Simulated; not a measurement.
# Fe3Cl6Se2V2, PBE: a self-consistent calculation at fixed positions

Program: an electronic-structure code (development build), plane waves with its own PAW datasets. The cell is a stack of two films. It was generated, and needn't be a real material.

## Input

Lengths are in Å, energies in eV and positions fractional. Keys for the starting density, mixing and convergence are left out.

```yaml
crystal:
  lattice:
    - [3.743406, -0.004144, 0.011443]
    - [1.868113, 3.207614, 0.014279]
    - [0.074608, 0.064422, 24.30353]
  atoms:
    - { symbol: Fe, position: [0.095359, 0.026929, 0.025411] }
    - { symbol: Fe, position: [0.409732, 0.355093, 0.274426] }
    - { symbol: Fe, position: [0.748561, 0.684303, 0.519948] }
    - { symbol: Cl, position: [0.757228, 0.65468, 0.213368] }
    - { symbol: Cl, position: [0.057652, 0.005955, 0.454281] }
    - { symbol: Cl, position: [0.435121, 0.321715, 0.695014] }
    - { symbol: Cl, position: [0.74554, 0.675454, 0.083776] }
    - { symbol: Cl, position: [0.083308, 0.01263, 0.327725] }
    - { symbol: Cl, position: [0.431903, 0.299244, 0.569635] }
    - { symbol: Se, position: [0.466514, 0.998517, 0.959404] }
    - { symbol: Se, position: [0.455374, 0.985191, 0.838289] }
    - { symbol: V, position: [0.758059, 0.379014, 0.765836] }
    - { symbol: V, position: [0.097201, 0.695014, 0.900801] }
kpoints:
  mp_grid: { grid: [6, 6, 1], shift: [0.0, 0.0, 0.0] }
magnetization:
  spin_polarized: false
scf:
  occupations: { method: fermi_dirac }
  lower_state_search: "off"
hamiltonian:
  pseudopotentials: { kind: paw }
  xc: pbe
basis:
  ecutwfc: 420
```

## Result

- Free energy: -36681.5414 eV per cell, -2821.6570 eV per atom (its zero depends on the PAW datasets)
- Energy extrapolated to zero smearing: -36681.1874 eV per cell
- Valence electrons: 148
- k-points at the start of the run: 20
- Spin: not polarised

Electrons near each atom are the smooth valence density's integral over a sphere (radii in Å: Fe 1.40, Cl 1.28, Se 1.40, V 1.40). The spheres may overlap, only waves up to 11 Å⁻¹ are summed, and the values aren't ionic charges.

| Atom | Electrons |
|---|---|
| Fe 1 | 15.56 |
| Fe 2 | 15.11 |
| Fe 3 | 15.15 |
| Cl 4 | 6.12 |
| Cl 5 | 6.11 |
| Cl 6 | 6.24 |
| Cl 7 | 6.14 |
| Cl 8 | 6.15 |
| Cl 9 | 6.19 |
| Se 10 | 15.40 |
| Se 11 | 15.16 |
| V 12 | 11.88 |
| V 13 | 12.07 |

Long-wave Fourier components of the smooth valence density, as its integral over the cell times exp(-iG·r), in electrons:

| h k l | d, Å | Re | Im |
|---|---|---|---|
| 0 0 1 | 24.303 | 22.0 | 12.7 |
| 0 0 2 | 12.152 | 11.7 | 22.8 |
| 0 0 3 | 8.101 | -3.21 | 21.2 |
| 0 0 4 | 6.076 | 37.2 | -21.0 |
| 0 0 5 | 4.861 | -13.9 | -4.30 |
| 0 0 6 | 4.051 | 2.24 | -4.24 |
| 0 0 7 | 3.472 | 4.69 | 6.66 |
| 1 0 0 | 3.237 | -14.9 | -1.85 |
| 1 1 0 | 3.231 | -15.1 | -5.95 |
| 0 1 0 | 3.210 | 14.0 | 1.99 |
| 1 0 1 | 3.210 | -5.67 | -24.3 |
| 1 0 -1 | 3.207 | 5.57 | -8.26 |
| 1 1 1 | 3.206 | 3.22 | -15.4 |
| 1 1 -1 | 3.199 | -9.35 | -0.39 |

This state isn't known to be the ground state.
